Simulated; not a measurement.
# TbO4ClBi2, r2SCAN: a self-consistent calculation at fixed positions

Program: an electronic-structure code (development build), plane waves with its own PAW datasets. The cell is a known structure type with other elements put in, then strained and with its atoms displaced. It was generated, and needn't be a real material.

## Input

Lengths are in Å, energies in eV and positions fractional. Keys for the starting density, mixing and convergence are left out.

```yaml
crystal:
  lattice:
    - [3.57365, -0.045958, 0.069368]
    - [-0.045958, 3.88815, 0.134487]
    - [0.16371, 0.317393, 8.913165]
  atoms:
    - { symbol: Tb, position: [0.993204, 0.012638, 0.994364] }
    - { symbol: O, position: [0.46267, 0.974503, 0.865601] }
    - { symbol: O, position: [0.996363, 0.465537, 0.852106] }
    - { symbol: O, position: [0.501998, 0.014819, 0.140367] }
    - { symbol: O, position: [0.011444, 0.477483, 0.157651] }
    - { symbol: Cl, position: [0.025405, 0.989702, 0.491437] }
    - { symbol: Bi, position: [0.510448, 0.463748, 0.733501] }
    - { symbol: Bi, position: [0.490079, 0.544786, 0.279489] }
kpoints:
  mp_grid: { grid: [5, 5, 2], shift: [0.0, 0.0, 0.5] }
magnetization:
  spin_polarized: false
scf:
  occupations: { method: fermi_dirac, width: 0.0103 }
  lower_state_search: standard
hamiltonian:
  pseudopotentials: { kind: paw }
  xc: r2scan
basis:
  ecutwfc: 500
```

## Result

- Free energy: -38136.0483 eV per cell, -4767.0060 eV per atom (its zero depends on the PAW datasets)
- Energy extrapolated to zero smearing: -38136.0483 eV per cell
- Valence electrons: 80
- k-points at the start of the run: 25
- Spin: not polarised

Electrons near each atom are the smooth valence density's integral over a sphere (radii in Å: Tb 1.40, O 0.95, Cl 1.28, Bi 1.40). The spheres may overlap, only waves up to 11 Å⁻¹ are summed, and the values aren't ionic charges.

| Atom | Electrons |
|---|---|
| Tb 1 | 17.34 |
| O 2 | 5.85 |
| O 3 | 5.89 |
| O 4 | 5.80 |
| O 5 | 5.80 |
| Cl 6 | 6.23 |
| Bi 7 | 12.90 |
| Bi 8 | 12.86 |

Long-wave Fourier components of the smooth valence density, as its integral over the cell times exp(-iG·r), in electrons:

| h k l | d, Å | Re | Im |
|---|---|---|---|
| 0 0 1 | 8.892 | 21.5 | 0.01 |
| 0 0 2 | 4.446 | -5.88 | 3.49 |
| 0 1 0 | 3.880 | -0.36 | -1.76 |
| 0 1 1 | 3.652 | 16.3 | -2.30 |
| 1 0 0 | 3.571 | -0.80 | -1.44 |
| 0 1 -1 | 3.467 | 8.28 | -2.41 |
| 1 0 1 | 3.359 | 9.92 | 0.58 |
| 1 0 -1 | 3.270 | 11.0 | 0.18 |
| 0 1 2 | 3.032 | 29.7 | -0.52 |
| 0 0 3 | 2.964 | -1.82 | 1.07 |
| 1 0 2 | 2.839 | 27.7 | 0.36 |
| 0 1 -2 | 2.826 | 31.2 | -0.33 |
| 1 0 -2 | 2.732 | 24.7 | -0.10 |
| 1 -1 0 | 2.663 | 9.75 | 2.02 |

This state isn't known to be the ground state.
